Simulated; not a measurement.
# Cd4P6Mn2, r2SCAN: a self-consistent calculation at fixed positions

Program: an electronic-structure code (development build), plane waves with its own PAW datasets. The cell is disordered. It was generated, and needn't be a real material.

## Input

Lengths are in Å, energies in eV and positions fractional. Keys for the starting density, mixing and convergence are left out.

```yaml
crystal:
  lattice:
    - [6.463856, -0.118619, 0.581494]
    - [0.090568, 6.906732, -0.933586]
    - [-1.251062, -1.026991, 5.824739]
  atoms:
    - { symbol: Cd, position: [0.422748, 0.954762, 0.598077] }
    - { symbol: Cd, position: [0.003515, 0.718533, 0.439992] }
    - { symbol: Cd, position: [0.647402, 0.994579, 0.104134] }
    - { symbol: Cd, position: [0.073088, 0.281446, 0.997058] }
    - { symbol: P, position: [0.138292, 0.994536, 0.229365] }
    - { symbol: P, position: [0.824048, 0.091008, 0.574364] }
    - { symbol: P, position: [0.60597, 0.367405, 0.80005] }
    - { symbol: P, position: [0.074508, 0.342551, 0.499581] }
    - { symbol: P, position: [0.692249, 0.414723, 0.237288] }
    - { symbol: P, position: [0.420426, 0.535206, 0.515907] }
    - { symbol: Mn, position: [0.927852, 0.66127, 0.900858] }
    - { symbol: Mn, position: [0.377703, 0.637973, 0.10291] }
kpoints:
  mp_grid: { grid: [3, 3, 3], shift: [0.5, 0.0, 0.5] }
magnetization:
  spin_polarized: false
scf:
  occupations: { method: fermi_dirac }
  lower_state_search: "off"
hamiltonian:
  pseudopotentials: { kind: paw }
  xc: r2scan
basis:
  ecutwfc: 500
```

## Result

- Free energy: -45424.8429 eV per cell, -3785.4036 eV per atom (its zero depends on the PAW datasets)
- Energy extrapolated to zero smearing: -45424.6071 eV per cell
- Valence electrons: 140
- k-points at the start of the run: 14
- Spin: not polarised

Electrons near each atom are the smooth valence density's integral over a sphere (radii in Å: Cd 1.40, P 1.39, Mn 1.40). The spheres may overlap, only waves up to 11 Å⁻¹ are summed, and the values aren't ionic charges.

| Atom | Electrons |
|---|---|
| Cd 1 | 18.64 |
| Cd 2 | 18.69 |
| Cd 3 | 18.63 |
| Cd 4 | 18.63 |
| P 5 | 4.26 |
| P 6 | 4.31 |
| P 7 | 4.26 |
| P 8 | 4.25 |
| P 9 | 4.25 |
| P 10 | 4.23 |
| Mn 11 | 13.91 |
| Mn 12 | 13.95 |

Long-wave Fourier components of the smooth valence density, as its integral over the cell times exp(-iG·r), in electrons:

| h k l | d, Å | Re | Im |
|---|---|---|---|
| 0 1 0 | 6.639 | 7.40 | 18.3 |
| 1 0 0 | 6.437 | 9.79 | -2.91 |
| 0 0 1 | 5.720 | 13.5 | -8.83 |
| 0 1 -1 | 5.182 | -15.5 | -15.7 |
| 1 -1 0 | 4.754 | -24.0 | 9.91 |
| 1 0 -1 | 4.576 | 1.99 | 7.26 |
| 1 1 0 | 4.499 | -22.6 | 7.15 |
| 1 1 -1 | 4.188 | -16.1 | 8.08 |
| 1 0 1 | 4.028 | 5.17 | 8.82 |
| 1 -1 1 | 3.901 | 23.7 | 30.2 |
| 0 1 1 | 3.799 | -5.18 | -14.8 |
| 1 -1 -1 | 3.452 | -4.38 | 35.3 |
| 0 2 -1 | 3.347 | -0.42 | -8.41 |
| 0 2 0 | 3.319 | -1.72 | -8.73 |

This state isn't known to be the ground state.
